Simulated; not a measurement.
# Zr10Si6, a composed functional: a self-consistent calculation at fixed positions

Program: an electronic-structure code (development build), plane waves with its own PAW datasets. The cell is strained, with displaced atoms. It was generated, and needn't be a real material.

## Input

Lengths are in Å, energies in eV and positions fractional. Keys for the starting density, mixing and convergence are left out.

```yaml
crystal:
  lattice:
    - [8.055293, 0.03014, 0.009718]
    - [-4.001544, 7.074177, -0.069943]
    - [0.006849, -0.052967, 5.623683]
  atoms:
    - { symbol: Zr, position: [0.254442, 0.00081, 0.264836] }
    - { symbol: Zr, position: [0.251743, 0.248157, 0.746501] }
    - { symbol: Zr, position: [0.021754, 0.269473, 0.208294] }
    - { symbol: Zr, position: [0.74133, 0.004108, 0.710822] }
    - { symbol: Zr, position: [0.732804, 0.726029, 0.245022] }
    - { symbol: Zr, position: [0.009926, 0.762756, 0.775045] }
    - { symbol: Zr, position: [0.328883, 0.65785, 0.990384] }
    - { symbol: Zr, position: [0.662543, 0.332392, 0.508668] }
    - { symbol: Zr, position: [0.667454, 0.332574, 0.028833] }
    - { symbol: Zr, position: [0.320732, 0.691449, 0.505678] }
    - { symbol: Si, position: [0.615215, 0.972277, 0.274861] }
    - { symbol: Si, position: [0.608026, 0.61756, 0.763885] }
    - { symbol: Si, position: [0.995597, 0.594319, 0.23982] }
    - { symbol: Si, position: [0.369217, 0.998457, 0.811024] }
    - { symbol: Si, position: [0.386979, 0.403123, 0.257539] }
    - { symbol: Si, position: [0.013321, 0.386281, 0.756661] }
kpoints:
  mp_grid: { grid: [3, 3, 3], shift: [0.5, 0.5, 0.0] }
magnetization:
  spin_polarized: false
scf:
  occupations: { method: fermi_dirac }
  lower_state_search: "off"
hamiltonian:
  pseudopotentials: { kind: paw }
  xc: { exchange: r2scan, correlation: pbesol }
basis:
  ecutwfc: 500
```

## Result

- Free energy: -45878.8789 eV per cell, -2867.4299 eV per atom (its zero depends on the PAW datasets)
- Energy extrapolated to zero smearing: -45878.7245 eV per cell
- Valence electrons: 144
- k-points at the start of the run: 14
- Spin: not polarised

Electrons near each atom are the smooth valence density's integral over a sphere (radii in Å: Zr 1.40, Si 1.40). The spheres may overlap, only waves up to 11 Å⁻¹ are summed, and the values aren't ionic charges.

| Atom | Electrons |
|---|---|
| Zr 1 | 9.91 |
| Zr 2 | 9.95 |
| Zr 3 | 9.97 |
| Zr 4 | 9.92 |
| Zr 5 | 9.98 |
| Zr 6 | 9.92 |
| Zr 7 | 10.23 |
| Zr 8 | 10.10 |
| Zr 9 | 10.16 |
| Zr 10 | 10.19 |
| Si 11 | 3.57 |
| Si 12 | 3.48 |
| Si 13 | 3.57 |
| Si 14 | 3.63 |
| Si 15 | 3.57 |
| Si 16 | 3.54 |

Long-wave Fourier components of the smooth valence density, as its integral over the cell times exp(-iG·r), in electrons:

| h k l | d, Å | Re | Im |
|---|---|---|---|
| 0 1 0 | 7.088 | -4.62 | 0.57 |
| 1 0 0 | 7.026 | -4.59 | -3.28 |
| 1 -1 0 | 6.981 | -5.07 | -0.92 |
| 0 0 1 | 5.623 | 1.77 | -0.51 |
| 0 1 -1 | 4.446 | -3.59 | -4.16 |
| 1 0 -1 | 4.405 | 1.60 | -2.89 |
| 1 -1 1 | 4.404 | 0.14 | 0.05 |
| 1 0 1 | 4.375 | 5.07 | -0.47 |
| 0 1 1 | 4.366 | -5.06 | 2.33 |
| 1 -1 -1 | 4.355 | 2.83 | 0.28 |
| 1 1 0 | 4.089 | 9.08 | -2.23 |
| 1 -2 0 | 4.063 | 8.41 | 0.56 |
| 2 -1 0 | 4.028 | 9.39 | 2.04 |
| 0 2 0 | 3.544 | -24.0 | 1.75 |

This state isn't known to be the ground state.
